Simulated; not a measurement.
# S2Rb, r2SCAN: a self-consistent calculation at fixed positions

Program: an electronic-structure code (development build), plane waves with its own PAW datasets. The cell is a crystal's, with a point defect. It was generated, and needn't be a real material.

## Input

Lengths are in Å, energies in eV and positions fractional. Keys for the starting density, mixing and convergence are left out.

```yaml
crystal:
  lattice:
    - [1.914056, 3.434483, 0.077294]
    - [-1.992031, 3.479502, 0.008427]
    - [-1.835625, 1.268559, 7.557919]
  atoms:
    - { symbol: S, position: [0.321066, 0.452531, 0.71479] }
    - { symbol: S, position: [0.786575, 0.485385, 0.298984] }
    - { symbol: Rb, position: [0.973637, 0.073442, 0.992548] }
kpoints:
  mp_grid: { grid: [5, 5, 3], shift: [0.5, 0.5, 0.5] }
magnetization:
  spin_polarized: false
scf:
  occupations: { method: fermi_dirac, width: 0.0732 }
  lower_state_search: "off"
hamiltonian:
  pseudopotentials: { kind: paw }
  xc: r2scan
basis:
  ecutwfc: 500
```

## Result

- Free energy: -5086.8099 eV per cell, -1695.6033 eV per atom (its zero depends on the PAW datasets)
- Energy extrapolated to zero smearing: -5086.7223 eV per cell
- Valence electrons: 21
- k-points at the start of the run: 38
- Spin: not polarised

Electrons near each atom are the smooth valence density's integral over a sphere (radii in Å: S 1.32, Rb 1.40). The spheres may overlap, only waves up to 11 Å⁻¹ are summed, and the values aren't ionic charges.

| Atom | Electrons |
|---|---|
| S 1 | 4.88 |
| S 2 | 4.83 |
| Rb 3 | 7.52 |

Long-wave Fourier components of the smooth valence density, as its integral over the cell times exp(-iG·r), in electrons:

| h k l | d, Å | Re | Im |
|---|---|---|---|
| 0 0 1 | 7.573 | 4.82 | 0.49 |
| 0 0 2 | 3.786 | -0.77 | 1.00 |
| 1 1 0 | 3.403 | 4.62 | -1.39 |
| 0 1 1 | 3.386 | 6.56 | -1.63 |
| 1 0 0 | 3.350 | 4.04 | 0.99 |
| 1 1 1 | 3.329 | -1.10 | -0.10 |
| 0 1 0 | 3.304 | -1.52 | -3.22 |
| 1 0 -1 | 3.190 | -0.55 | 2.06 |
| 1 0 1 | 2.951 | 8.51 | -0.96 |
| 1 1 -1 | 2.919 | 8.44 | -1.81 |
| 0 1 2 | 2.915 | 7.66 | -1.03 |
| 1 1 2 | 2.785 | 5.67 | -1.25 |
| 0 1 -1 | 2.764 | 3.80 | -1.64 |
| 1 0 -2 | 2.651 | 5.63 | -0.30 |

This state isn't known to be the ground state.
